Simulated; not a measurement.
# CdAu, PBE: a self-consistent calculation at fixed positions

Program: an electronic-structure code (development build), plane waves with its own PAW datasets. The cell is a known structure type with other elements put in, then strained and with its atoms displaced. It was generated, and needn't be a real material.

## Input

Lengths are in Å, energies in eV and positions fractional. Keys for the starting density, mixing and convergence are left out.

```yaml
crystal:
  lattice:
    - [3.134755, 0.034332, 0.008406]
    - [0.034332, 3.146727, -0.008239]
    - [0.010082, -0.009881, 3.769843]
  atoms:
    - { symbol: Cd, position: [0.004341, 0.907675, 0.962807] }
    - { symbol: Au, position: [0.416614, 0.543402, 0.441465] }
kpoints:
  mp_grid: { grid: [6, 6, 5], shift: [0.0, 0.0, 0.0] }
magnetization:
  spin_polarized: false
scf:
  occupations: { method: fermi_dirac }
  lower_state_search: "off"
hamiltonian:
  pseudopotentials: { kind: paw }
  xc: pbe
basis:
  ecutwfc: 420
```

## Result

- Free energy: -21403.5979 eV per cell, -10701.7990 eV per atom (its zero depends on the PAW datasets)
- Energy extrapolated to zero smearing: -21403.5892 eV per cell
- Valence electrons: 39
- k-points at the start of the run: 92
- Spin: not polarised

Electrons near each atom are the smooth valence density's integral over a sphere (radii in Å: Cd 1.40, Au 1.40). The spheres may overlap, only waves up to 11 Å⁻¹ are summed, and the values aren't ionic charges.

| Atom | Electrons |
|---|---|
| Cd 1 | 18.93 |
| Au 2 | 17.93 |

Long-wave Fourier components of the smooth valence density, as its integral over the cell times exp(-iG·r), in electrons:

| h k l | d, Å | Re | Im |
|---|---|---|---|
| 0 0 1 | 3.770 | 1.95 | -1.45 |
| 0 1 0 | 3.146 | -0.15 | 10.9 |
| 1 0 0 | 3.134 | 3.31 | -6.50 |
| 0 1 -1 | 2.422 | 18.1 | -1.72 |
| 1 0 1 | 2.417 | 16.9 | 9.54 |
| 0 1 1 | 2.409 | 16.9 | 9.07 |
| 1 0 -1 | 2.404 | 20.0 | -1.47 |
| 1 1 0 | 2.245 | 17.1 | 7.62 |
| 1 -1 0 | 2.196 | 14.1 | -0.03 |
| 1 1 1 | 1.929 | 0.85 | 2.41 |
| 1 1 -1 | 1.929 | 1.81 | 3.54 |
| 1 -1 1 | 1.904 | 5.55 | -9.12 |
| 1 -1 -1 | 1.892 | -0.07 | -9.09 |
| 0 0 2 | 1.885 | 12.3 | 8.12 |

This state isn't known to be the ground state.
